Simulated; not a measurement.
# Ge2BaAl2, a composed functional: a self-consistent calculation at fixed positions

Program: an electronic-structure code (development build), plane waves with its own PAW datasets. The cell matches entry 1532740 of the Crystallography Open Database, at 1.006 times its volume per atom.

## Input

Lengths are in Å, energies in eV and positions fractional. Keys for the starting density, mixing and convergence are left out.

```yaml
crystal:
  lattice:
    - [0.0, 4.193485, 0.0]
    - [4.193485, 0.0, 0.0]
    - [2.096743, 2.096743, -6.740188]
  atoms:
    - { symbol: Ge, position: [0.36237, 0.36237, 0.27526] }
    - { symbol: Ge, position: [0.63763, 0.63763, 0.72474] }
    - { symbol: Ba, position: [0.0, 0.0, 0.0] }
    - { symbol: Al, position: [0.75, 0.25, 0.5] }
    - { symbol: Al, position: [0.25, 0.75, 0.5] }
kpoints:
  mp_grid: { grid: [5, 5, 3], shift: [0.5, 0.5, 0.0] }
magnetization:
  spin_polarized: false
scf:
  occupations: { method: fermi_dirac, width: 0.1145 }
  lower_state_search: "off"
hamiltonian:
  pseudopotentials: { kind: paw }
  xc: { exchange: { slater: 0.18, rpw86: 0.82 }, correlation: lyp }
basis:
  ecutwfc: 420
```

## Result

- Free energy: -15630.6615 eV per cell, -3126.1323 eV per atom (its zero depends on the PAW datasets)
- Energy extrapolated to zero smearing: -15630.6352 eV per cell
- Valence electrons: 44
- k-points at the start of the run: 24
- Spin: not polarised

Electrons near each atom are the smooth valence density's integral over a sphere (radii in Å: Ge 1.40, Ba 1.40, Al 1.40). The spheres may overlap, only waves up to 11 Å⁻¹ are summed, and the values aren't ionic charges.

| Atom | Electrons |
|---|---|
| Ge 1 | 13.19 |
| Ge 2 | 13.19 |
| Ba 3 | 7.33 |
| Al 4 | 2.23 |
| Al 5 | 2.23 |

Long-wave Fourier components of the smooth valence density, as its integral over the cell times exp(-iG·r), in electrons:

| h k l | d, Å | Re | Im |
|---|---|---|---|
| 0 0 1 | 6.740 | -0.70 | 0.00 |
| 0 1 0 | 4.004 | -9.50 | 0.00 |
| 1 0 0 | 4.004 | -9.50 | 0.00 |
| 0 1 1 | 4.004 | -9.50 | 0.00 |
| 1 0 1 | 4.004 | -9.50 | 0.00 |
| 0 0 2 | 3.370 | -14.1 | 0.00 |
| 0 1 2 | 3.066 | 20.4 | 0.00 |
| 0 1 -1 | 3.066 | 20.4 | 0.00 |
| 1 0 2 | 3.066 | 20.4 | 0.00 |
| 1 0 -1 | 3.066 | 20.4 | 0.00 |
| 1 1 1 | 2.965 | 21.7 | 0.00 |
| 1 -1 0 | 2.965 | 21.7 | 0.00 |
| 1 1 0 | 2.714 | 0.55 | 0.00 |
| 1 1 2 | 2.714 | 0.55 | 0.00 |

This state isn't known to be the ground state.
